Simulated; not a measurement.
# F6NaAgRb2, PBE: a self-consistent calculation at fixed positions

Program: an electronic-structure code (development build), plane waves with its own PAW datasets. The cell is a known structure type with other elements put in, at an estimated volume. It was generated, and needn't be a real material.

## Input

Lengths are in Å, energies in eV and positions fractional. Keys for the starting density, mixing and convergence are left out.

```yaml
crystal:
  lattice:
    - [0.0, 4.496927, 4.496927]
    - [4.496927, 0.0, 4.496927]
    - [4.496927, 4.496927, 0.0]
  atoms:
    - { symbol: F, position: [0.77, 0.23, 0.23] }
    - { symbol: F, position: [0.23, 0.77, 0.23] }
    - { symbol: F, position: [0.23, 0.77, 0.77] }
    - { symbol: F, position: [0.77, 0.23, 0.77] }
    - { symbol: F, position: [0.23, 0.23, 0.77] }
    - { symbol: F, position: [0.77, 0.77, 0.23] }
    - { symbol: Na, position: [0.5, 0.5, 0.5] }
    - { symbol: Ag, position: [0.0, 0.0, 0.0] }
    - { symbol: Rb, position: [0.25, 0.25, 0.25] }
    - { symbol: Rb, position: [0.75, 0.75, 0.75] }
kpoints:
  mp_grid: { grid: [4, 4, 4], shift: [0.0, 0.0, 0.0] }
magnetization:
  spin_polarized: false
scf:
  occupations: { method: fermi_dirac, width: 0.0681 }
  lower_state_search: "off"
hamiltonian:
  pseudopotentials: { kind: paw }
  xc: pbe
basis:
  ecutwfc: 420
```

## Result

- Free energy: -20466.1033 eV per cell, -2046.6103 eV per atom (its zero depends on the PAW datasets)
- Energy extrapolated to zero smearing: -20466.0285 eV per cell
- Valence electrons: 88
- k-points at the start of the run: 8
- Spin: not polarised

Electrons near each atom are the smooth valence density's integral over a sphere (radii in Å: F 0.96, Na 1.40, Ag 1.40, Rb 1.40). The spheres may overlap, only waves up to 11 Å⁻¹ are summed, and the values aren't ionic charges.

| Atom | Electrons |
|---|---|
| F 1 | 6.65 |
| F 2 | 6.65 |
| F 3 | 6.65 |
| F 4 | 6.65 |
| F 5 | 6.65 |
| F 6 | 6.65 |
| Na 7 | 8.24 |
| Ag 8 | 18.22 |
| Rb 9 | 7.44 |
| Rb 10 | 7.44 |

Long-wave Fourier components of the smooth valence density, as its integral over the cell times exp(-iG·r), in electrons:

| h k l | d, Å | Re | Im |
|---|---|---|---|
| 0 0 1 | 5.193 | 13.2 | 0.00 |
| 0 1 0 | 5.193 | 13.2 | 0.00 |
| 1 0 0 | 5.193 | 13.2 | 0.00 |
| 1 1 1 | 5.193 | 13.2 | 0.00 |
| 0 1 1 | 4.497 | 23.9 | 0.00 |
| 1 0 1 | 4.497 | 23.9 | 0.00 |
| 1 1 0 | 4.497 | 23.9 | 0.00 |
| 1 2 1 | 3.180 | 18.0 | 0.00 |
| 2 1 1 | 3.180 | 18.0 | 0.00 |
| 0 1 -1 | 3.180 | 18.0 | 0.00 |
| 1 0 -1 | 3.180 | 18.0 | 0.00 |
| 1 1 2 | 3.180 | 18.0 | 0.00 |
| 1 -1 0 | 3.180 | 18.0 | 0.00 |
| 0 1 2 | 2.712 | 3.92 | 0.00 |

This state isn't known to be the ground state.
